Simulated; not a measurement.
# EuRh3B2, PBE: a self-consistent calculation at fixed positions

Program: an electronic-structure code (development build), plane waves with its own PAW datasets. The cell is a slab in vacuum. It was generated, and needn't be a real material.

## Input

Lengths are in Å, energies in eV and positions fractional. Keys for the starting density, mixing and convergence are left out.

```yaml
crystal:
  lattice:
    - [5.686087, 0.0, 0.0]
    - [-2.945546, 5.027192, 0.0]
    - [0.0, 0.0, 13.549202]
  atoms:
    - { symbol: Eu, position: [0.047291, 0.030068, 0.16112] }
    - { symbol: Rh, position: [0.494836, 0.044624, 0.059428] }
    - { symbol: Rh, position: [0.491408, 0.509747, 0.056451] }
    - { symbol: Rh, position: [0.065386, 0.464047, 0.064277] }
    - { symbol: B, position: [0.350432, 0.687413, 0.159747] }
    - { symbol: B, position: [0.678487, 0.339724, 0.163736] }
kpoints:
  mp_grid: { grid: [4, 4, 1], shift: [0.0, 0.5, 0.0] }
magnetization:
  spin_polarized: false
scf:
  occupations: { method: fermi_dirac }
  lower_state_search: "off"
hamiltonian:
  pseudopotentials: { kind: paw }
  xc: pbe
basis:
  ecutwfc: 420
```

## Result

- Free energy: -28275.5622 eV per cell, -4712.5937 eV per atom (its zero depends on the PAW datasets)
- Energy extrapolated to zero smearing: -28275.0274 eV per cell
- Valence electrons: 74
- k-points at the start of the run: 8
- Spin: not polarised

Electrons near each atom are the smooth valence density's integral over a sphere (radii in Å: Eu 1.40, Rh 1.40, B 1.15). The spheres may overlap, only waves up to 11 Å⁻¹ are summed, and the values aren't ionic charges.

| Atom | Electrons |
|---|---|
| Eu 1 | 14.70 |
| Rh 2 | 16.22 |
| Rh 3 | 16.35 |
| Rh 4 | 16.46 |
| B 5 | 2.72 |
| B 6 | 2.49 |

Long-wave Fourier components of the smooth valence density, as its integral over the cell times exp(-iG·r), in electrons:

| h k l | d, Å | Re | Im |
|---|---|---|---|
| 0 0 1 | 13.549 | 58.0 | -37.0 |
| 0 0 2 | 6.775 | 24.9 | -49.6 |
| 0 1 0 | 5.027 | -3.55 | -8.59 |
| 1 -1 0 | 4.992 | -0.08 | 4.29 |
| 1 0 0 | 4.906 | -5.08 | -10.5 |
| 0 1 1 | 4.713 | -11.6 | -10.5 |
| 0 1 -1 | 4.713 | -3.00 | -3.21 |
| 1 -1 1 | 4.685 | -2.85 | 0.05 |
| 1 -1 -1 | 4.685 | -4.96 | 8.79 |
| 1 0 1 | 4.613 | -14.3 | -11.7 |
| 1 0 -1 | 4.613 | -3.16 | -4.67 |
| 0 0 3 | 4.516 | 0.26 | -39.0 |
| 0 1 2 | 4.037 | -19.5 | -3.00 |
| 0 1 -2 | 4.037 | -7.64 | -3.18 |

This state isn't known to be the ground state.
